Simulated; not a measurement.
# Cs4Ag12Se8, r2SCAN: a self-consistent calculation at fixed positions

Program: an electronic-structure code (development build), plane waves with its own PAW datasets. The cell is disordered. It was generated, and needn't be a real material.

## Input

Lengths are in Å, energies in eV and positions fractional. Keys for the starting density, mixing and convergence are left out.

```yaml
crystal:
  lattice:
    - [7.697346, -0.373224, 1.799349]
    - [1.515524, 8.8456, 1.09493]
    - [-0.762599, 1.166647, 9.781871]
  atoms:
    - { symbol: Cs, position: [0.530332, 0.010349, 0.672121] }
    - { symbol: Cs, position: [0.291821, 0.650592, 0.704161] }
    - { symbol: Cs, position: [0.961409, 0.55741, 0.218028] }
    - { symbol: Cs, position: [0.602789, 0.024802, 0.064991] }
    - { symbol: Ag, position: [0.74029, 0.437297, 0.940053] }
    - { symbol: Ag, position: [0.822576, 0.737646, 0.894893] }
    - { symbol: Ag, position: [0.64954, 0.313225, 0.223739] }
    - { symbol: Ag, position: [0.296403, 0.253171, 0.276775] }
    - { symbol: Se, position: [0.013211, 0.398106, 0.72753] }
    - { symbol: Se, position: [0.017267, 0.227518, 0.475182] }
    - { symbol: Se, position: [0.1704, 0.14793, 0.84537] }
    - { symbol: Se, position: [0.378833, 0.528397, 0.298177] }
    - { symbol: Ag, position: [0.202608, 0.3642, 0.982461] }
    - { symbol: Ag, position: [0.570442, 0.727843, 0.359315] }
    - { symbol: Ag, position: [0.998407, 0.167077, 0.189865] }
    - { symbol: Ag, position: [0.156157, 0.945671, 0.432197] }
    - { symbol: Se, position: [0.662981, 0.293927, 0.760275] }
    - { symbol: Se, position: [0.992261, 0.624753, 0.522599] }
    - { symbol: Se, position: [0.714812, 0.638941, 0.687264] }
    - { symbol: Se, position: [0.806842, 0.871855, 0.441352] }
    - { symbol: Ag, position: [0.033349, 0.903654, 0.992364] }
    - { symbol: Ag, position: [0.298316, 0.347313, 0.545115] }
    - { symbol: Ag, position: [0.264287, 0.81529, 0.191745] }
    - { symbol: Ag, position: [0.685335, 0.364704, 0.484456] }
kpoints:
  mp_grid: { grid: [3, 2, 2], shift: [0.5, 0.0, 0.0] }
magnetization:
  spin_polarized: false
scf:
  occupations: { method: fermi_dirac, width: 0.0801 }
  lower_state_search: "off"
hamiltonian:
  pseudopotentials: { kind: paw }
  xc: r2scan
basis:
  ecutwfc: 500
```

## Result

- Free energy: -157812.7446 eV per cell, -6575.5310 eV per atom (its zero depends on the PAW datasets)
- Energy extrapolated to zero smearing: -157812.6212 eV per cell
- Valence electrons: 392
- k-points at the start of the run: 8
- Spin: not polarised

Electrons near each atom are the smooth valence density's integral over a sphere (radii in Å: Cs 1.40, Ag 1.40, Se 1.40). The spheres may overlap, only waves up to 11 Å⁻¹ are summed, and the values aren't ionic charges.

| Atom | Electrons |
|---|---|
| Cs 1 | 6.73 |
| Cs 2 | 6.71 |
| Cs 3 | 6.73 |
| Cs 4 | 6.70 |
| Ag 5 | 18.01 |
| Ag 6 | 18.01 |
| Ag 7 | 18.01 |
| Ag 8 | 18.00 |
| Se 9 | 15.01 |
| Se 10 | 14.94 |
| Se 11 | 14.96 |
| Se 12 | 14.99 |
| Ag 13 | 17.93 |
| Ag 14 | 17.93 |
| Ag 15 | 17.89 |
| Ag 16 | 17.92 |
| Se 17 | 14.99 |
| Se 18 | 15.03 |
| Se 19 | 14.99 |
| Se 20 | 14.94 |
| Ag 21 | 18.01 |
| Ag 22 | 17.99 |
| Ag 23 | 17.99 |
| Ag 24 | 17.97 |

Long-wave Fourier components of the smooth valence density, as the integral over the cell of the density times exp(-iG·r), in electrons:

| h k l | d, Å | Re | Im |
|---|---|---|---|
| 0 0 1 | 9.568 | -27.6 | -26.6 |
| 0 1 0 | 8.755 | -40.3 | -38.2 |
| 1 0 0 | 7.777 | 38.9 | 1.49 |
| 0 1 1 | 7.244 | 16.1 | -28.3 |
| 1 0 1 | 6.411 | -19.8 | 19.3 |
| 1 1 0 | 6.183 | 1.44 | -29.9 |
| 0 1 -1 | 5.883 | 13.4 | 20.1 |
| 1 1 1 | 5.868 | 3.91 | -50.5 |
| 1 0 -1 | 5.718 | 52.9 | -18.7 |
| 1 -1 0 | 5.505 | 51.8 | -28.1 |
| 1 -1 -1 | 4.872 | -23.2 | -5.25 |
| 0 0 2 | 4.784 | 4.50 | 36.4 |
| 1 1 -1 | 4.707 | 4.06 | 46.3 |
| 1 -1 1 | 4.677 | 14.4 | -21.6 |

This state isn't known to be the ground state.
